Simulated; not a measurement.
# Te4Au2Cl2Cu, r2SCAN: a self-consistent calculation at fixed positions

Program: an electronic-structure code (development build), plane waves with its own PAW datasets. The cell is a crystal's, with a point defect. It was generated, and needn't be a real material.

## Input

Lengths are in Å, energies in eV and positions fractional. Keys for the starting density, mixing and convergence are left out.

```yaml
crystal:
  lattice:
    - [4.043231, -0.080456, 0.009115]
    - [2.140368, -6.004491, 0.065507]
    - [-0.019893, 0.090117, -9.133151]
  atoms:
    - { symbol: Te, position: [0.590794, 0.77759, 0.94278] }
    - { symbol: Te, position: [0.385925, 0.225064, 0.450799] }
    - { symbol: Te, position: [0.372547, 0.228351, 0.052564] }
    - { symbol: Te, position: [0.580364, 0.795166, 0.551713] }
    - { symbol: Au, position: [0.076842, 0.830826, 0.748665] }
    - { symbol: Au, position: [0.91537, 0.181073, 0.251729] }
    - { symbol: Cl, position: [0.824472, 0.329121, 0.747263] }
    - { symbol: Cl, position: [0.169615, 0.678206, 0.252983] }
    - { symbol: Cu, position: [0.505397, 0.878002, 0.228888] }
kpoints:
  mp_grid: { grid: [5, 3, 2], shift: [0.5, 0.5, 0.0] }
magnetization:
  spin_polarized: false
scf:
  occupations: { method: fermi_dirac }
  lower_state_search: "off"
hamiltonian:
  pseudopotentials: { kind: paw }
  xc: r2scan
total_charge: 2
basis:
  ecutwfc: 500
```

## Result

- Free energy: -63126.4616 eV per cell, -7014.0513 eV per atom (its zero depends on the PAW datasets)
- Energy extrapolated to zero smearing: -63126.4041 eV per cell
- Valence electrons: 133
- k-points at the start of the run: 16
- Spin: not polarised

Electrons near each atom are the smooth valence density's integral over a sphere (radii in Å: Te 1.40, Au 1.40, Cl 1.28, Cu 1.40). The spheres may overlap, only waves up to 11 Å⁻¹ are summed, and the values aren't ionic charges.

| Atom | Electrons |
|---|---|
| Te 1 | 13.91 |
| Te 2 | 13.87 |
| Te 3 | 13.86 |
| Te 4 | 13.90 |
| Au 5 | 17.76 |
| Au 6 | 17.87 |
| Cl 7 | 6.04 |
| Cl 8 | 6.22 |
| Cu 9 | 18.62 |

Long-wave Fourier components of the smooth valence density, as its integral over the cell times exp(-iG·r), in electrons:

| h k l | d, Å | Re | Im |
|---|---|---|---|
| 0 0 1 | 9.132 | 1.58 | -17.4 |
| 0 1 0 | 5.960 | 32.3 | 11.2 |
| 0 1 -1 | 5.037 | 22.8 | 12.4 |
| 0 1 1 | 4.946 | -22.6 | -8.83 |
| 0 0 2 | 4.566 | -18.5 | -4.06 |
| 1 1 0 | 3.874 | -16.4 | -13.3 |
| 1 0 0 | 3.781 | -22.3 | -2.69 |
| 0 1 -2 | 3.660 | -14.7 | -7.35 |
| 0 1 2 | 3.590 | -10.8 | -14.2 |
| 1 1 -1 | 3.579 | 7.22 | -14.1 |
| 1 1 1 | 3.553 | -10.8 | 9.79 |
| 1 0 1 | 3.497 | -3.55 | 14.2 |
| 1 0 -1 | 3.490 | 0.94 | -14.2 |
| 0 0 3 | 3.044 | -5.96 | 14.0 |

This state isn't known to be the ground state.
